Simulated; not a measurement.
# Cd2O2, Hartree-Fock: a self-consistent calculation at fixed positions

Program: an electronic-structure code (development build), plane waves with its own PAW datasets. The cell is a known structure type with other elements put in, at an estimated volume. It was generated, and needn't be a real material.

## Input

Lengths are in Å, energies in eV and positions fractional. Keys for the starting density, mixing and convergence are left out.

```yaml
crystal:
  lattice:
    - [3.462988, 0.0, 0.0]
    - [-1.731494, 2.99904, 0.0]
    - [0.0, 0.0, 5.621901]
  atoms:
    - { symbol: Cd, position: [0.33333, 0.66667, 0.0] }
    - { symbol: Cd, position: [0.66666, 0.33333, 0.5] }
    - { symbol: O, position: [0.33333, 0.66667, 0.378] }
    - { symbol: O, position: [0.66666, 0.33333, 0.878] }
kpoints:
  mp_grid: { grid: [4, 4, 2], shift: [0, 0, 0] }
magnetization:
  spin_polarized: false
scf:
  occupations: { method: fermi_dirac }
hamiltonian:
  pseudopotentials: { kind: paw }
  xc: hf
basis:
  ecutwfc: 420
```

## Result

The hybrid ran on the mesh above. Its free energy and density were then corrected to a 6×6×3 mesh, by adding the change that a PBE run showed between the two meshes.

- Free energy: -17512.2502 eV per cell, -4378.0626 eV per atom (its zero depends on the PAW datasets)
- Valence electrons: 52
- k-points at the start of the run: 8
- Spin: not polarised

Electrons near each atom are the smooth valence density's integral over a sphere (radii in Å: Cd 1.40, O 0.95). The spheres may overlap, only waves up to 11 Å⁻¹ are summed, and the values aren't ionic charges.

| Atom | Electrons |
|---|---|
| Cd 1 | 18.97 |
| Cd 2 | 18.97 |
| O 3 | 5.86 |
| O 4 | 5.86 |

Long-wave Fourier components of the smooth valence density, as its integral over the cell times exp(-iG·r), in electrons:

| h k l | d, Å | Re | Im |
|---|---|---|---|
| 0 1 0 | 2.999 | -18.2 | 0.00 |
| 1 0 0 | 2.999 | -18.2 | 0.00 |
| 1 -1 0 | 2.999 | -18.2 | 0.00 |
| 0 0 2 | 2.811 | 26.2 | 8.97 |
| 1 0 1 | 2.646 | -5.11 | -16.1 |
| 1 0 -1 | 2.646 | 5.11 | -16.1 |
| 1 -1 1 | 2.646 | 5.11 | 16.1 |
| 1 -1 -1 | 2.646 | -5.11 | 16.1 |
| 0 1 1 | 2.646 | 5.11 | 16.1 |
| 0 1 -1 | 2.646 | -5.11 | 16.1 |
| 0 1 2 | 2.051 | -9.83 | -3.13 |
| 0 1 -2 | 2.051 | -9.83 | 3.13 |
| 1 0 2 | 2.051 | -9.83 | -3.13 |
| 1 0 -2 | 2.051 | -9.83 | 3.13 |

This state isn't known to be the ground state.
